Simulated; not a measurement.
# Ni2F6, PBE: a self-consistent calculation at fixed positions

Program: an electronic-structure code (development build), plane waves with its own PAW datasets. The cell is a known structure type with other elements put in, at an estimated volume. It was generated, and needn't be a real material.

## Input

Lengths are in Å, energies in eV and positions fractional. Keys for the starting density, mixing and convergence are left out.

```yaml
crystal:
  lattice:
    - [4.852641, 0.0, 0.0]
    - [-2.426321, 4.202512, 0.0]
    - [-2.426321, 1.400837, 4.351716]
  atoms:
    - { symbol: Ni, position: [0.0, 0.0, 0.0] }
    - { symbol: Ni, position: [0.5, 0.5, 0.5] }
    - { symbol: F, position: [0.8523, 0.3523, 0.75] }
    - { symbol: F, position: [0.6477, 0.75, 0.75] }
    - { symbol: F, position: [0.25, 0.1477, 0.75] }
    - { symbol: F, position: [0.1477, 0.6477, 0.25] }
    - { symbol: F, position: [0.3523, 0.25, 0.25] }
    - { symbol: F, position: [0.75, 0.8523, 0.25] }
kpoints:
  mp_grid: { grid: [5, 5, 4], shift: [0.5, 0.5, 0.5] }
magnetization:
  spin_polarized: false
scf:
  occupations: { method: methfessel_paxton, width: 0.0525 }
  lower_state_search: "off"
hamiltonian:
  pseudopotentials: { kind: paw }
  xc: pbe
basis:
  ecutwfc: 420
```

## Result

- Free energy: -16525.1652 eV per cell, -2065.6456 eV per atom (its zero depends on the PAW datasets)
- Energy extrapolated to zero smearing: -16525.1647 eV per cell
- Valence electrons: 78
- k-points at the start of the run: 30
- Spin: not polarised

Electrons near each atom are the smooth valence density's integral over a sphere (radii in Å: Ni 1.38, F 0.96). The spheres may overlap, only waves up to 11 Å⁻¹ are summed, and the values aren't ionic charges.

| Atom | Electrons |
|---|---|
| Ni 1 | 18.92 |
| Ni 2 | 18.92 |
| F 3 | 6.72 |
| F 4 | 6.72 |
| F 5 | 6.72 |
| F 6 | 6.72 |
| F 7 | 6.72 |
| F 8 | 6.72 |

Long-wave Fourier components of the smooth valence density, as its integral over the cell times exp(-iG·r), in electrons:

| h k l | d, Å | Re | Im |
|---|---|---|---|
| 1 0 -1 | 3.534 | 35.4 | 0.00 |
| 0 1 1 | 3.534 | 35.4 | 0.00 |
| 1 -1 0 | 3.534 | 35.4 | 0.00 |
| 1 0 1 | 2.578 | 18.7 | 0.00 |
| 0 1 -1 | 2.578 | 18.7 | 0.00 |
| 1 -1 -2 | 2.578 | 18.7 | 0.00 |
| 1 -2 -1 | 2.426 | 11.4 | 0.00 |
| 2 -1 -1 | 2.426 | 11.4 | 0.00 |
| 1 1 0 | 2.426 | 11.4 | 0.00 |
| 0 0 2 | 2.176 | -3.61 | 0.00 |
| 2 -1 -2 | 2.119 | 18.2 | 0.00 |
| 1 1 1 | 2.119 | 18.2 | 0.00 |
| 1 1 -1 | 2.119 | -18.2 | 0.00 |
| 1 -2 0 | 2.119 | 18.2 | 0.00 |

This state isn't known to be the ground state.
